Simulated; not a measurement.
# Pd2Ti2O6, PBE with on-site exact exchange: a self-consistent calculation at fixed positions

Program: an electronic-structure code (development build), plane waves with its own PAW datasets. The cell is a known structure type with other elements put in, at an estimated volume. It was generated, and needn't be a real material.

## Input

Lengths are in Å, energies in eV and positions fractional. Keys for the starting density, mixing and convergence are left out.

```yaml
crystal:
  lattice:
    - [5.21684461, 0.0, 0.0]
    - [-2.60842281, 4.51792155, 0.0]
    - [-2.60842281, 1.50597046, 4.31796512]
  atoms:
    - { symbol: Pd, position: [0.0, 0.0, 0.0] }
    - { symbol: Pd, position: [0.5, 0.5, 0.5] }
    - { symbol: Ti, position: [0.2205, 0.7795, 0.6615] }
    - { symbol: Ti, position: [0.7205, 0.2795, 0.1615] }
    - { symbol: O, position: [0.3974, 0.067, 0.8548] }
    - { symbol: O, position: [0.933, 0.4756, 0.8548] }
    - { symbol: O, position: [0.5244, 0.6026, 0.8548] }
    - { symbol: O, position: [0.433, 0.1026, 0.3548] }
    - { symbol: O, position: [0.0244, 0.567, 0.3548] }
    - { symbol: O, position: [0.8974, 0.9756, 0.3548] }
kpoints:
  mp_grid: { grid: [4, 4, 4], shift: [0.0, 0.0, 0.5] }
magnetization:
  spin_polarized: true
scf:
  occupations: { method: fermi_dirac }
hamiltonian:
  pseudopotentials: { kind: paw }
  xc: pbe
  hubbard:
    projectors: all-electron-ortho-atomic
    sites:
      - { species: Pd, l: d, exx: { coeff: 0.25 } }
      - { species: Ti, l: d, exx: { coeff: 0.19 } }
basis:
  ecutwfc: 420
```

## Result

- Free energy: -22328.6521 eV per cell, -2232.8652 eV per atom (its zero depends on the PAW datasets)
- Energy extrapolated to zero smearing: -22328.6517 eV per cell
- Valence electrons: 96
- k-points at the start of the run: 10
- Spin: collinear
- Total spin moment of the cell: about 4.0 μB

Electrons near each atom are the smooth valence density's integral over a sphere (radii in Å: Pd 1.40, Ti 1.40, O 0.95). The spheres may overlap, only waves up to 11 Å⁻¹ are summed, and the values aren't ionic charges. The spin moments are the program's own, from other spheres that don't overlap.

| Atom | Electrons | Spin moment, μB |
|---|---|---|
| Pd 1 | 17.13 | 1.25 |
| Pd 2 | 17.13 | 1.25 |
| Ti 3 | 12.64 | 0.03 |
| Ti 4 | 12.64 | 0.03 |
| O 5 | 5.82 | 0.15 |
| O 6 | 5.82 | 0.15 |
| O 7 | 5.82 | 0.15 |
| O 8 | 5.82 | 0.15 |
| O 9 | 5.82 | 0.15 |
| O 10 | 5.82 | 0.15 |

Long-wave Fourier components of the smooth valence density, as its integral over the cell times exp(-iG·r), in electrons:

| h k l | d, Å | Re | Im |
|---|---|---|---|
| 0 1 1 | 3.705 | 5.40 | -12.6 |
| 1 0 -1 | 3.705 | 5.40 | 12.6 |
| 1 -1 0 | 3.705 | 5.40 | -12.6 |
| 0 1 -1 | 2.632 | 26.0 | -2.75 |
| 1 0 1 | 2.632 | 26.0 | 2.75 |
| 1 -1 -2 | 2.632 | 26.0 | -2.75 |
| 1 1 0 | 2.608 | 24.0 | 0.00 |
| 1 -2 -1 | 2.608 | 24.0 | 0.00 |
| 2 -1 -1 | 2.608 | 24.0 | 0.00 |
| 1 -2 0 | 2.233 | 8.19 | -6.30 |
| 1 1 1 | 2.233 | 8.19 | -6.30 |
| 1 1 -1 | 2.233 | -8.19 | -6.30 |
| 1 -2 -2 | 2.233 | -8.19 | -6.30 |
| 2 -1 0 | 2.233 | -8.19 | 6.30 |

This state isn't known to be the ground state.
